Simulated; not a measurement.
# Ni3Al3Tb3, PBE: a self-consistent calculation at fixed positions

Program: an electronic-structure code (development build), plane waves with its own PAW datasets. The cell is disordered. It was generated, and needn't be a real material.

## Input

Lengths are in Å, energies in eV and positions fractional. Keys for the starting density, mixing and convergence are left out.

```yaml
crystal:
  lattice:
    - [5.892617, -0.079202, -0.595293]
    - [-1.181333, 4.880191, 0.145531]
    - [0.467905, 0.202559, 6.279463]
  atoms:
    - { symbol: Ni, position: [0.478137, 0.561706, 0.004751] }
    - { symbol: Al, position: [0.432799, 0.071263, 0.995018] }
    - { symbol: Al, position: [0.186931, 0.802043, 0.262448] }
    - { symbol: Al, position: [0.199518, 0.466965, 0.71818] }
    - { symbol: Ni, position: [0.060881, 0.330483, 0.36717] }
    - { symbol: Ni, position: [0.266731, 0.05092, 0.579464] }
    - { symbol: Tb, position: [0.711791, 0.387392, 0.670234] }
    - { symbol: Tb, position: [0.663182, 0.887231, 0.352196] }
    - { symbol: Tb, position: [0.945256, 0.945696, 0.912012] }
kpoints:
  mp_grid: { grid: [3, 4, 3], shift: [0.0, 0.5, 0.0] }
magnetization:
  spin_polarized: false
scf:
  occupations: { method: fermi_dirac }
  lower_state_search: "off"
hamiltonian:
  pseudopotentials: { kind: paw }
  xc: pbe
basis:
  ecutwfc: 420
```

## Result

- Free energy: -48947.0027 eV per cell, -5438.5559 eV per atom (its zero depends on the PAW datasets)
- Energy extrapolated to zero smearing: -48945.8188 eV per cell
- Valence electrons: 120
- k-points at the start of the run: 18
- Spin: not polarised

Electrons near each atom are the smooth valence density's integral over a sphere (radii in Å: Ni 1.38, Al 1.40, Tb 1.40). The spheres may overlap, only waves up to 11 Å⁻¹ are summed, and the values aren't ionic charges.

| Atom | Electrons |
|---|---|
| Ni 1 | 17.57 |
| Al 2 | 2.34 |
| Al 3 | 2.35 |
| Al 4 | 2.24 |
| Ni 5 | 17.54 |
| Ni 6 | 17.67 |
| Tb 7 | 17.06 |
| Tb 8 | 17.00 |
| Tb 9 | 17.04 |

Long-wave Fourier components of the smooth valence density, as its integral over the cell times exp(-iG·r), in electrons:

| h k l | d, Å | Re | Im |
|---|---|---|---|
| 0 0 1 | 6.293 | -11.4 | 5.09 |
| 1 0 0 | 5.734 | -0.20 | 5.53 |
| 0 1 0 | 4.861 | 7.39 | -7.47 |
| 1 0 -1 | 4.274 | -5.49 | 6.26 |
| 1 -1 0 | 4.269 | 23.0 | 8.80 |
| 1 0 1 | 4.204 | -9.26 | 4.18 |
| 0 1 1 | 3.918 | -3.99 | 21.7 |
| 0 1 -1 | 3.780 | -17.1 | 20.3 |
| 1 -1 -1 | 3.609 | -13.6 | 4.05 |
| 1 -1 1 | 3.461 | 59.5 | 10.2 |
| 1 1 0 | 3.322 | 4.39 | -20.4 |
| 0 0 2 | 3.147 | 15.0 | 13.3 |
| 1 1 1 | 2.957 | 38.3 | 46.0 |
| 1 1 -1 | 2.919 | 30.0 | -5.22 |

This state isn't known to be the ground state.
